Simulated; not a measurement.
# Cr2F6, PBE +U: a self-consistent calculation at fixed positions

Program: an electronic-structure code (development build), plane waves with its own PAW datasets. The cell matches entry 2102657 of the Crystallography Open Database, at 1.043 times its volume per atom.

## Input

Lengths are in Å, energies in eV and positions fractional. Keys for the starting density, mixing and convergence are left out.

```yaml
crystal:
  lattice:
    - [2.36475258, 1.36528855, 4.45918543]
    - [-2.36475258, 1.36528855, 4.45918543]
    - [0.0, -2.7305771, 4.45918543]
  atoms:
    - { symbol: Cr, position: [0.0, 0.0, 0.0] }
    - { symbol: Cr, position: [0.5, 0.5, 0.5] }
    - { symbol: F, position: [0.908, 0.592, 0.25] }
    - { symbol: F, position: [0.25, 0.908, 0.592] }
    - { symbol: F, position: [0.592, 0.25, 0.908] }
    - { symbol: F, position: [0.092, 0.408, 0.75] }
    - { symbol: F, position: [0.75, 0.092, 0.408] }
    - { symbol: F, position: [0.408, 0.75, 0.092] }
kpoints:
  mp_grid: { grid: [5, 5, 5], shift: [0.5, 0.5, 0.5] }
magnetization:
  spin_polarized: true
scf:
  occupations: { method: fermi_dirac }
hamiltonian:
  pseudopotentials: { kind: paw }
  xc: pbe
  hubbard:
    projectors: all-electron-ortho-atomic
    sites: [{ species: Cr, l: d, u_eff: 6.69 }]
basis:
  ecutwfc: 420
```

## Result

- Free energy: -11603.4261 eV per cell, -1450.4283 eV per atom (its zero depends on the PAW datasets)
- Energy extrapolated to zero smearing: -11603.4261 eV per cell
- Valence electrons: 70
- k-points at the start of the run: 63 (the crystal's symmetry wasn't imposed)
- Spin: collinear
- Total spin moment of the cell: about -6.0 μB

Electrons near each atom are the smooth valence density's integral over a sphere (radii in Å: Cr 1.40, F 0.96). The spheres may overlap, only waves up to 11 Å⁻¹ are summed, and the values aren't ionic charges. The spin moments are the program's own, from other spheres that don't overlap.

| Atom | Electrons | Spin moment, μB |
|---|---|---|
| Cr 1 | 14.12 | -2.44 |
| Cr 2 | 14.12 | -2.44 |
| F 3 | 6.78 | 0.01 |
| F 4 | 6.78 | 0.01 |
| F 5 | 6.78 | 0.01 |
| F 6 | 6.78 | 0.01 |
| F 7 | 6.78 | 0.01 |
| F 8 | 6.78 | 0.01 |

Long-wave Fourier components of the smooth valence density, as its integral over the cell times exp(-iG·r), in electrons:

| h k l | d, Å | Re | Im |
|---|---|---|---|
| 1 0 1 | 3.493 | 20.9 | 0.00 |
| 0 1 1 | 3.493 | 20.9 | 0.00 |
| 1 1 0 | 3.493 | 20.9 | 0.00 |
| 2 1 1 | 2.591 | 15.6 | 0.00 |
| 1 2 1 | 2.591 | 15.6 | 0.00 |
| 1 1 2 | 2.591 | 15.6 | 0.00 |
| 1 -1 0 | 2.365 | 1.46 | 0.00 |
| 1 0 -1 | 2.365 | 1.46 | 0.00 |
| 0 1 -1 | 2.365 | 1.46 | 0.00 |
| 2 2 2 | 2.230 | -12.0 | 0.00 |
| 2 0 1 | 2.089 | 21.7 | 0.00 |
| 0 2 1 | 2.089 | -21.7 | 0.00 |
| 2 1 0 | 2.089 | -21.7 | 0.00 |
| 0 1 2 | 2.089 | 21.7 | 0.00 |

This state isn't known to be the ground state.
